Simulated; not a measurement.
# Br4Bi2Ag2S2, PBE: a self-consistent calculation at fixed positions

Program: an electronic-structure code (development build), plane waves with its own PAW datasets. The cell is a known structure type with other elements put in, then strained and with its atoms displaced. It was generated, and needn't be a real material.

## Input

Lengths are in Å, energies in eV and positions fractional. Keys for the starting density, mixing and convergence are left out.

```yaml
crystal:
  lattice:
    - [4.081661, 0.003269, 0.000537]
    - [2.035186, -7.044751, 0.001949]
    - [-0.001192, 0.002163, -9.036114]
  atoms:
    - { symbol: Br, position: [0.370373, 0.311781, 0.441565] }
    - { symbol: Br, position: [0.687629, 0.680796, 0.934519] }
    - { symbol: Br, position: [0.658727, 0.665787, 0.553102] }
    - { symbol: Br, position: [0.335385, 0.314323, 0.059515] }
    - { symbol: Bi, position: [0.268831, 0.436726, 0.752052] }
    - { symbol: Bi, position: [0.707305, 0.574579, 0.252241] }
    - { symbol: Ag, position: [0.005107, 0.99945, 0.48547] }
    - { symbol: Ag, position: [0.995311, 0.996227, 0.998696] }
    - { symbol: S, position: [0.901303, 0.173635, 0.744853] }
    - { symbol: S, position: [0.108121, 0.828393, 0.254906] }
kpoints:
  mp_grid: { grid: [5, 3, 2], shift: [0.0, 0.5, 0.0] }
magnetization:
  spin_polarized: false
scf:
  occupations: { method: methfessel_paxton, width: 0.0109 }
  lower_state_search: "off"
hamiltonian:
  pseudopotentials: { kind: paw }
  xc: pbe
basis:
  ecutwfc: 420
```

## Result

- Free energy: -52915.2148 eV per cell, -5291.5215 eV per atom (its zero depends on the PAW datasets)
- Energy extrapolated to zero smearing: -52915.2148 eV per cell
- Valence electrons: 108
- k-points at the start of the run: 16
- Spin: not polarised

Electrons near each atom are the smooth valence density's integral over a sphere (radii in Å: Br 1.40, Bi 1.40, Ag 1.40, S 1.32). The spheres may overlap, only waves up to 11 Å⁻¹ are summed, and the values aren't ionic charges.

| Atom | Electrons |
|---|---|
| Br 1 | 6.08 |
| Br 2 | 6.08 |
| Br 3 | 6.10 |
| Br 4 | 6.07 |
| Bi 5 | 12.58 |
| Bi 6 | 12.60 |
| Ag 7 | 17.95 |
| Ag 8 | 17.89 |
| S 9 | 5.24 |
| S 10 | 5.33 |

Long-wave Fourier components of the smooth valence density, as its integral over the cell times exp(-iG·r), in electrons:

| h k l | d, Å | Re | Im |
|---|---|---|---|
| 0 0 1 | 9.036 | -0.48 | -1.47 |
| 0 1 0 | 7.046 | 6.23 | 0.78 |
| 0 1 -1 | 5.558 | -10.9 | 2.40 |
| 0 1 1 | 5.555 | 11.6 | -1.73 |
| 0 0 2 | 4.518 | 15.2 | 4.17 |
| 1 0 0 | 3.922 | 22.9 | 0.23 |
| 1 1 0 | 3.919 | 22.7 | 0.31 |
| 0 1 -2 | 3.804 | 38.8 | -2.95 |
| 0 1 2 | 3.803 | 36.9 | 2.04 |
| 1 0 -1 | 3.598 | -8.07 | -0.29 |
| 1 0 1 | 3.598 | 10.4 | 1.05 |
| 1 1 -1 | 3.596 | 8.98 | 3.85 |
| 1 1 1 | 3.595 | -12.0 | -0.52 |
| 0 2 0 | 3.523 | 26.6 | -0.78 |

This state isn't known to be the ground state.
